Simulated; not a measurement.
# Sb2TeSe2, PBE: a self-consistent calculation at fixed positions

Program: an electronic-structure code (development build), plane waves with its own PAW datasets. The cell is strained, with displaced atoms. It was generated, and needn't be a real material.

## Input

Lengths are in Å, energies in eV and positions fractional. Keys for the starting density, mixing and convergence are left out.

```yaml
crystal:
  lattice:
    - [1.935587, 3.398376, -0.045537]
    - [-1.980591, 3.424359, 0.003269]
    - [-0.101692, -2.332593, 9.586433]
  atoms:
    - { symbol: Sb, position: [0.399978, 0.395466, 0.171583] }
    - { symbol: Sb, position: [0.608707, 0.598954, 0.802204] }
    - { symbol: Te, position: [0.203055, 0.199349, 0.621732] }
    - { symbol: Se, position: [0.805266, 0.752939, 0.342575] }
    - { symbol: Se, position: [0.988034, 0.995401, 0.984278] }
kpoints:
  mp_grid: { grid: [5, 5, 2], shift: [0.5, 0.0, 0.5] }
magnetization:
  spin_polarized: false
scf:
  occupations: { method: fermi_dirac }
  lower_state_search: "off"
hamiltonian:
  pseudopotentials: { kind: paw }
  xc: pbe
basis:
  ecutwfc: 420
```

## Result

- Free energy: -30887.5254 eV per cell, -6177.5051 eV per atom (its zero depends on the PAW datasets)
- Energy extrapolated to zero smearing: -30887.5219 eV per cell
- Valence electrons: 78
- k-points at the start of the run: 25
- Spin: not polarised

Electrons near each atom are the smooth valence density's integral over a sphere (radii in Å: Sb 1.40, Te 1.40, Se 1.40). The spheres may overlap, only waves up to 11 Å⁻¹ are summed, and the values aren't ionic charges.

| Atom | Electrons |
|---|---|
| Sb 1 | 12.94 |
| Sb 2 | 13.08 |
| Te 3 | 14.13 |
| Se 4 | 14.92 |
| Se 5 | 15.07 |

Long-wave Fourier components of the smooth valence density, as the integral over the cell of the density times exp(-iG·r), in electrons:

| h k l | d, Å | Re | Im |
|---|---|---|---|
| 0 0 1 | 9.570 | 7.12 | 0.04 |
| 0 0 2 | 4.785 | -7.34 | -0.13 |
| 0 1 0 | 3.398 | -0.39 | 1.92 |
| 1 1 -1 | 3.392 | 1.26 | 0.13 |
| 1 0 0 | 3.342 | 3.31 | 2.40 |
| 0 1 -1 | 3.311 | -2.91 | -2.44 |
| 1 1 0 | 3.309 | -2.45 | -0.59 |
| 1 0 -1 | 3.307 | -3.97 | 1.55 |
| 0 0 3 | 3.190 | 11.6 | 4.45 |
| 0 1 1 | 3.103 | 8.74 | 2.26 |
| 1 1 -2 | 3.096 | 8.19 | 1.61 |
| 1 0 1 | 3.023 | 6.11 | 0.68 |
| 1 0 -2 | 2.946 | 44.3 | -9.63 |
| 1 1 1 | 2.917 | 45.2 | 8.28 |

This state isn't known to be the ground state.
